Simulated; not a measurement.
# HoBaFe2O5, BLYP: a self-consistent calculation at fixed positions

Program: an electronic-structure code (development build), plane waves with its own PAW datasets. The cell is strained, with displaced atoms. It was generated, and needn't be a real material.

## Input

Lengths are in Å, energies in eV and positions fractional. Keys for the starting density, mixing and convergence are left out.

```yaml
crystal:
  lattice:
    - [3.981274, 0.055774, -0.061277]
    - [0.055572, 3.81762, 0.060864]
    - [-0.117821, 0.117454, 7.707814]
  atoms:
    - { symbol: Ho, position: [0.003288, 0.008998, 0.504457] }
    - { symbol: Ba, position: [0.010175, 0.003347, 0.994823] }
    - { symbol: Fe, position: [0.500055, 0.50789, 0.26306] }
    - { symbol: Fe, position: [0.497362, 0.511772, 0.737434] }
    - { symbol: O, position: [0.510809, 0.495741, 0.002739] }
    - { symbol: O, position: [0.500165, 0.993283, 0.312866] }
    - { symbol: O, position: [0.508156, 0.995635, 0.683436] }
    - { symbol: O, position: [0.003463, 0.504733, 0.316053] }
    - { symbol: O, position: [0.009133, 0.500349, 0.685251] }
kpoints:
  mp_grid: { grid: [5, 5, 3], shift: [0.5, 0.5, 0.0] }
magnetization:
  spin_polarized: false
scf:
  occupations: { method: fermi_dirac, width: 0.0339 }
  lower_state_search: "off"
hamiltonian:
  pseudopotentials: { kind: paw }
  xc: blyp
basis:
  ecutwfc: 420
```

## Result

- Free energy: -29136.2840 eV per cell, -3237.3649 eV per atom (its zero depends on the PAW datasets)
- Energy extrapolated to zero smearing: -29136.2284 eV per cell
- Valence electrons: 93
- k-points at the start of the run: 38
- Spin: not polarised

Electrons near each atom are the smooth valence density's integral over a sphere (radii in Å: Ho 1.40, Ba 1.40, Fe 1.40, O 0.95). The spheres may overlap, only waves up to 11 Å⁻¹ are summed, and the values aren't ionic charges.

| Atom | Electrons |
|---|---|
| Ho 1 | 18.98 |
| Ba 2 | 7.39 |
| Fe 3 | 16.09 |
| Fe 4 | 16.11 |
| O 5 | 5.64 |
| O 6 | 5.67 |
| O 7 | 5.69 |
| O 8 | 5.65 |
| O 9 | 5.67 |

Long-wave Fourier components of the smooth valence density, as its integral over the cell times exp(-iG·r), in electrons:

| h k l | d, Å | Re | Im |
|---|---|---|---|
| 0 0 1 | 7.702 | -16.8 | 0.67 |
| 1 0 0 | 3.979 | -9.85 | -0.66 |
| 0 0 2 | 3.851 | -13.4 | -0.75 |
| 0 1 0 | 3.815 | -9.94 | 0.96 |
| 1 0 -1 | 3.581 | -13.8 | -0.28 |
| 1 0 1 | 3.490 | -13.4 | 1.11 |
| 0 1 1 | 3.463 | -13.5 | 0.89 |
| 0 1 -1 | 3.376 | -13.2 | -0.27 |
| 1 0 -2 | 2.812 | 33.3 | 0.35 |
| 1 1 0 | 2.795 | 24.7 | -2.20 |
| 0 1 2 | 2.755 | 32.5 | -3.15 |
| 1 0 2 | 2.725 | 32.5 | -0.15 |
| 1 -1 0 | 2.714 | 24.1 | 2.16 |
| 0 1 -2 | 2.668 | 31.9 | -1.83 |

This state isn't known to be the ground state.
